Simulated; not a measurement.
# BaF2K4Cl4, a composed functional: a self-consistent calculation at fixed positions

Program: an electronic-structure code (development build), plane waves with its own PAW datasets. The cell is a stack of two films. It was generated, and needn't be a real material.

## Input

Lengths are in Å, energies in eV and positions fractional. Keys for the starting density, mixing and convergence are left out.

```yaml
crystal:
  lattice:
    - [4.378156, -0.041804, -0.115718]
    - [2.225281, -4.111647, -0.088029]
    - [-0.494014, 0.148724, 19.021497]
  atoms:
    - { symbol: Ba, position: [0.400625, 0.99889, 0.095372] }
    - { symbol: F, position: [0.612056, 0.403949, 0.143869] }
    - { symbol: F, position: [0.066341, 0.645457, 0.050873] }
    - { symbol: K, position: [0.284659, 0.723883, 0.274536] }
    - { symbol: K, position: [0.603749, 0.943607, 0.451154] }
    - { symbol: K, position: [0.92102, 0.324534, 0.645027] }
    - { symbol: K, position: [0.297799, 0.708971, 0.845519] }
    - { symbol: Cl, position: [0.915708, 0.331109, 0.36191] }
    - { symbol: Cl, position: [0.293298, 0.678377, 0.547461] }
    - { symbol: Cl, position: [0.714304, 0.957022, 0.751449] }
    - { symbol: Cl, position: [0.910195, 0.413534, 0.939615] }
kpoints:
  mp_grid: { grid: [5, 5, 1], shift: [0.0, 0.5, 0.5] }
magnetization:
  spin_polarized: false
scf:
  occupations: { method: fermi_dirac, width: 0.1172 }
  lower_state_search: "off"
hamiltonian:
  pseudopotentials: { kind: paw }
  xc: { exchange: { rpw86: 0.23, slater: 0.77 }, correlation: lyp }
basis:
  ecutwfc: 420
```

## Result

- Free energy: -17534.4264 eV per cell, -1594.0388 eV per atom (its zero depends on the PAW datasets)
- Energy extrapolated to zero smearing: -17534.3872 eV per cell
- Valence electrons: 88
- k-points at the start of the run: 13
- Spin: not polarised

Electrons near each atom are the smooth valence density's integral over a sphere (radii in Å: Ba 1.40, F 0.96, K 1.40, Cl 1.28). The spheres may overlap, only waves up to 11 Å⁻¹ are summed, and the values aren't ionic charges.

| Atom | Electrons |
|---|---|
| Ba 1 | 7.28 |
| F 2 | 6.62 |
| F 3 | 6.61 |
| K 4 | 7.82 |
| K 5 | 7.83 |
| K 6 | 7.80 |
| K 7 | 7.84 |
| Cl 8 | 6.17 |
| Cl 9 | 6.15 |
| Cl 10 | 6.15 |
| Cl 11 | 6.10 |

Long-wave Fourier components of the smooth valence density, as its integral over the cell times exp(-iG·r), in electrons:

| h k l | d, Å | Re | Im |
|---|---|---|---|
| 0 0 1 | 19.000 | 4.27 | -3.88 |
| 0 0 2 | 9.500 | 3.66 | -4.42 |
| 0 0 3 | 6.333 | -1.75 | -9.13 |
| 0 0 4 | 4.750 | -9.03 | -7.77 |
| 0 1 0 | 4.090 | -7.39 | 9.20 |
| 0 1 -1 | 4.010 | -7.37 | 0.08 |
| 0 1 1 | 3.986 | -7.44 | 5.03 |
| 1 1 0 | 3.885 | 7.71 | -6.42 |
| 1 1 -1 | 3.847 | 2.10 | 6.19 |
| 1 0 0 | 3.828 | 0.06 | -1.55 |
| 0 0 5 | 3.800 | -8.97 | -4.89 |
| 1 0 -1 | 3.781 | 5.72 | -11.3 |
| 0 1 -2 | 3.776 | 4.19 | -1.84 |
| 1 1 1 | 3.768 | -0.64 | 0.28 |

This state isn't known to be the ground state.
